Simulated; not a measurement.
# C2Li2SrO2, a composed functional: a self-consistent calculation at fixed positions

Program: an electronic-structure code (development build), plane waves with its own PAW datasets. The cell is a stack of two films. It was generated, and needn't be a real material.

## Input

Lengths are in Å, energies in eV and positions fractional. Keys for the starting density, mixing and convergence are left out.

```yaml
crystal:
  lattice:
    - [3.988249, -0.003614, 0.035985]
    - [1.716063, 3.473104, 0.034182]
    - [0.069039, 0.040731, 7.59478]
  atoms:
    - { symbol: C, position: [0.976723, 0.110822, 0.302452] }
    - { symbol: C, position: [0.108718, 0.888906, 0.183166] }
    - { symbol: Li, position: [0.411536, 0.30554, 0.100636] }
    - { symbol: Li, position: [0.680023, 0.710286, 0.36644] }
    - { symbol: Sr, position: [0.549663, 0.217407, 0.61314] }
    - { symbol: O, position: [0.591175, 0.689046, 0.866575] }
    - { symbol: O, position: [0.930328, 0.529462, 0.776962] }
kpoints:
  mp_grid: { grid: [5, 5, 3], shift: [0.5, 0.0, 0.0] }
magnetization:
  spin_polarized: false
scf:
  occupations: { method: gaussian, width: 0.0536 }
  lower_state_search: "off"
hamiltonian:
  pseudopotentials: { kind: paw }
  xc: { exchange: { b88: 0.21, rpw86: 0.79 }, correlation: pbe }
basis:
  ecutwfc: 420
```

## Result

- Free energy: -5637.9464 eV per cell, -805.4209 eV per atom (its zero depends on the PAW datasets)
- Energy extrapolated to zero smearing: -5637.9464 eV per cell
- Valence electrons: 36
- k-points at the start of the run: 38
- Spin: not polarised

Electrons near each atom are the smooth valence density's integral over a sphere (radii in Å: C 1.06, Li 1.40, Sr 1.40, O 0.95). The spheres may overlap, only waves up to 11 Å⁻¹ are summed, and the values aren't ionic charges.

| Atom | Electrons |
|---|---|
| C 1 | 4.39 |
| C 2 | 4.30 |
| Li 3 | 2.60 |
| Li 4 | 2.82 |
| Sr 5 | 8.07 |
| O 6 | 5.70 |
| O 7 | 5.73 |

Long-wave Fourier components of the smooth valence density, as its integral over the cell times exp(-iG·r), in electrons:

| h k l | d, Å | Re | Im |
|---|---|---|---|
| 0 0 1 | 7.593 | -0.78 | 5.12 |
| 0 0 2 | 3.797 | -8.28 | 0.58 |
| 1 0 0 | 3.577 | -2.42 | 5.69 |
| 0 1 0 | 3.474 | -2.44 | 0.05 |
| 1 1 0 | 3.336 | -1.73 | -1.23 |
| 1 0 1 | 3.250 | -4.31 | -6.70 |
| 1 0 -1 | 3.222 | 5.79 | 2.42 |
| 0 1 1 | 3.172 | -3.24 | -2.42 |
| 0 1 -1 | 3.147 | -2.16 | 13.1 |
| 1 1 1 | 3.078 | -0.42 | -11.5 |
| 1 1 -1 | 3.031 | -0.92 | 3.47 |
| 1 0 2 | 2.619 | -11.5 | 0.97 |
| 1 0 -2 | 2.589 | -1.63 | -3.38 |
| 0 1 2 | 2.577 | -7.28 | -5.45 |

This state isn't known to be the ground state.
